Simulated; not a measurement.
# ReGe2O6, PBE: a self-consistent calculation at fixed positions

Program: an electronic-structure code (development build), plane waves with its own PAW datasets. The cell is a known structure type with other elements put in, then strained and with its atoms displaced. It was generated, and needn't be a real material.

## Input

Lengths are in Å, energies in eV and positions fractional. Keys for the starting density, mixing and convergence are left out.

```yaml
crystal:
  lattice:
    - [2.398261, 4.134122, -0.005293]
    - [-2.375479, 4.120968, -0.004187]
    - [-0.001125, -0.00557, 4.866936]
  atoms:
    - { symbol: Re, position: [0.026464, 0.986137, 0.017877] }
    - { symbol: Ge, position: [0.316852, 0.34578, 0.542184] }
    - { symbol: Ge, position: [0.695462, 0.661277, 0.485467] }
    - { symbol: O, position: [0.375715, 0.614748, 0.338806] }
    - { symbol: O, position: [0.000865, 0.396437, 0.286649] }
    - { symbol: O, position: [0.649051, 0.981946, 0.302228] }
    - { symbol: O, position: [0.983525, 0.612363, 0.722376] }
    - { symbol: O, position: [0.614491, 0.380493, 0.712163] }
    - { symbol: O, position: [0.373975, 0.979251, 0.723325] }
kpoints:
  mp_grid: { grid: [4, 5, 4], shift: [0.5, 0.5, 0.5] }
magnetization:
  spin_polarized: false
scf:
  occupations: { method: fermi_dirac }
  lower_state_search: "off"
hamiltonian:
  pseudopotentials: { kind: paw }
  xc: pbe
basis:
  ecutwfc: 420
```

## Result

- Free energy: -22854.1280 eV per cell, -2539.3476 eV per atom (its zero depends on the PAW datasets)
- Energy extrapolated to zero smearing: -22854.0041 eV per cell
- Valence electrons: 79
- k-points at the start of the run: 40
- Spin: not polarised

Electrons near each atom are the smooth valence density's integral over a sphere (radii in Å: Re 1.40, Ge 1.40, O 0.95). The spheres may overlap, only waves up to 11 Å⁻¹ are summed, and the values aren't ionic charges.

| Atom | Electrons |
|---|---|
| Re 1 | 12.89 |
| Ge 2 | 15.78 |
| Ge 3 | 16.31 |
| O 4 | 5.85 |
| O 5 | 5.86 |
| O 6 | 5.82 |
| O 7 | 5.94 |
| O 8 | 5.80 |
| O 9 | 5.74 |

Long-wave Fourier components of the smooth valence density, as its integral over the cell times exp(-iG·r), in electrons:

| h k l | d, Å | Re | Im |
|---|---|---|---|
| 0 0 1 | 4.867 | -20.4 | 1.65 |
| 1 0 0 | 4.142 | -1.89 | -0.61 |
| 1 1 0 | 4.128 | -6.90 | -0.07 |
| 0 1 0 | 4.123 | -7.18 | 2.53 |
| 1 0 -1 | 3.157 | 13.9 | 1.15 |
| 1 0 1 | 3.152 | 20.9 | -4.48 |
| 1 1 -1 | 3.151 | 20.0 | -0.51 |
| 0 1 -1 | 3.147 | 17.7 | 1.21 |
| 0 1 1 | 3.145 | 23.4 | -2.77 |
| 1 1 1 | 3.144 | 17.4 | -2.64 |
| 0 0 2 | 2.433 | 3.17 | -1.02 |
| 2 1 0 | 2.390 | 9.10 | -3.97 |
| 1 -1 0 | 2.387 | 12.5 | -1.27 |
| 1 2 0 | 2.378 | 14.4 | -2.50 |

This state isn't known to be the ground state.
